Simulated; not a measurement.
# K2F6RuNa, a composed functional: a self-consistent calculation at fixed positions

Program: an electronic-structure code (development build), plane waves with its own PAW datasets. The cell is disordered. It was generated, and needn't be a real material.

## Input

Lengths are in Å, energies in eV and positions fractional. Keys for the starting density, mixing and convergence are left out.

```yaml
crystal:
  lattice:
    - [4.886325, -0.775732, 0.255066]
    - [-0.251767, 5.146842, 0.826431]
    - [-0.893612, -0.33678, 6.053364]
  atoms:
    - { symbol: K, position: [0.782909, 0.886528, 0.015019] }
    - { symbol: K, position: [0.429785, 0.393045, 0.369825] }
    - { symbol: F, position: [0.480238, 0.927979, 0.565235] }
    - { symbol: F, position: [0.923057, 0.120554, 0.366644] }
    - { symbol: F, position: [0.816263, 0.792759, 0.42335] }
    - { symbol: F, position: [0.123081, 0.098455, 0.724814] }
    - { symbol: F, position: [0.736995, 0.155659, 0.643702] }
    - { symbol: F, position: [0.097043, 0.331234, 0.033712] }
    - { symbol: Ru, position: [0.487971, 0.345241, 0.877594] }
    - { symbol: Na, position: [0.022885, 0.554793, 0.6944] }
kpoints:
  mp_grid: { grid: [4, 4, 3], shift: [0.0, 0.5, 0.0] }
magnetization:
  spin_polarized: false
scf:
  occupations: { method: fermi_dirac }
  lower_state_search: "off"
hamiltonian:
  pseudopotentials: { kind: paw }
  xc: { exchange: { slater: 0.2, b88: 0.8 }, correlation: lda }
basis:
  ecutwfc: 420
```

## Result

- Free energy: -15374.5570 eV per cell, -1537.4557 eV per atom (its zero depends on the PAW datasets)
- Energy extrapolated to zero smearing: -15374.3492 eV per cell
- Valence electrons: 85
- k-points at the start of the run: 24
- Spin: not polarised

Electrons near each atom are the smooth valence density's integral over a sphere (radii in Å: K 1.40, F 0.96, Ru 1.40, Na 1.40). The spheres may overlap, only waves up to 11 Å⁻¹ are summed, and the values aren't ionic charges.

| Atom | Electrons |
|---|---|
| K 1 | 7.92 |
| K 2 | 7.92 |
| F 3 | 6.62 |
| F 4 | 6.60 |
| F 5 | 6.64 |
| F 6 | 6.64 |
| F 7 | 6.64 |
| F 8 | 6.67 |
| Ru 9 | 14.73 |
| Na 10 | 8.37 |

Long-wave Fourier components of the smooth valence density, as its integral over the cell times exp(-iG·r), in electrons:

| h k l | d, Å | Re | Im |
|---|---|---|---|
| 0 0 1 | 6.079 | -5.65 | 16.1 |
| 0 1 0 | 5.097 | 3.10 | -18.2 |
| 1 0 0 | 4.850 | 1.24 | 7.90 |
| 0 1 1 | 4.102 | -2.77 | -9.41 |
| 1 0 -1 | 3.917 | -5.49 | -2.96 |
| 1 -1 0 | 3.895 | 14.7 | 6.73 |
| 0 1 -1 | 3.735 | -16.1 | -5.97 |
| 1 0 1 | 3.677 | 2.61 | -7.09 |
| 1 -1 -1 | 3.482 | -0.04 | 9.26 |
| 1 1 0 | 3.226 | -4.56 | 15.9 |
| 1 -1 1 | 3.108 | 17.5 | -11.9 |
| 0 0 2 | 3.039 | 4.58 | 6.37 |
| 1 1 1 | 2.870 | -2.64 | 1.51 |
| 1 1 -1 | 2.830 | -0.51 | 5.23 |

This state isn't known to be the ground state.
